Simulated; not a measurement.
# HoSi3, PBE: a self-consistent calculation at fixed positions

Program: an electronic-structure code (development build), plane waves with its own PAW datasets. The cell is a known structure type with other elements put in, at an estimated volume. It was generated, and needn't be a real material.

## Input

Lengths are in Å, energies in eV and positions fractional. Keys for the starting density, mixing and convergence are left out.

```yaml
crystal:
  lattice:
    - [4.090029, 0.0, 0.0]
    - [0.0, 4.090029, 0.0]
    - [0.0, 0.0, 4.090029]
  atoms:
    - { symbol: Ho, position: [0.0, 0.0, 0.0] }
    - { symbol: Si, position: [0.0, 0.5, 0.5] }
    - { symbol: Si, position: [0.5, 0.0, 0.5] }
    - { symbol: Si, position: [0.5, 0.5, 0.0] }
kpoints:
  mp_grid: { grid: [5, 5, 5], shift: [0.0, 0.0, 0.0] }
magnetization:
  spin_polarized: false
scf:
  occupations: { method: fermi_dirac }
  lower_state_search: "off"
hamiltonian:
  pseudopotentials: { kind: paw }
  xc: pbe
basis:
  ecutwfc: 420
```

## Result

- Free energy: -13225.7778 eV per cell, -3306.4445 eV per atom (its zero depends on the PAW datasets)
- Energy extrapolated to zero smearing: -13225.5307 eV per cell
- Valence electrons: 33
- k-points at the start of the run: 10
- Spin: not polarised

Electrons near each atom are the smooth valence density's integral over a sphere (radii in Å: Ho 1.40, Si 1.40). The spheres may overlap, only waves up to 11 Å⁻¹ are summed, and the values aren't ionic charges.

| Atom | Electrons |
|---|---|
| Ho 1 | 19.26 |
| Si 2 | 3.23 |
| Si 3 | 3.23 |
| Si 4 | 3.23 |

Long-wave Fourier components of the smooth valence density, as its integral over the cell times exp(-iG·r), in electrons:

| h k l | d, Å | Re | Im |
|---|---|---|---|
| 0 0 1 | 4.090 | 14.3 | 0.00 |
| 0 1 0 | 4.090 | 14.3 | 0.00 |
| 1 0 0 | 4.090 | 14.3 | 0.00 |
| 0 1 1 | 2.892 | 12.3 | 0.00 |
| 0 1 -1 | 2.892 | 12.3 | 0.00 |
| 1 0 1 | 2.892 | 12.3 | 0.00 |
| 1 0 -1 | 2.892 | 12.3 | 0.00 |
| 1 1 0 | 2.892 | 12.3 | 0.00 |
| 1 -1 0 | 2.892 | 12.3 | 0.00 |
| 1 1 1 | 2.361 | 12.2 | 0.00 |
| 1 1 -1 | 2.361 | 12.2 | 0.00 |
| 1 -1 1 | 2.361 | 12.2 | 0.00 |
| 1 -1 -1 | 2.361 | 12.2 | 0.00 |
| 0 0 2 | 2.045 | 9.70 | 0.00 |

This state isn't known to be the ground state.
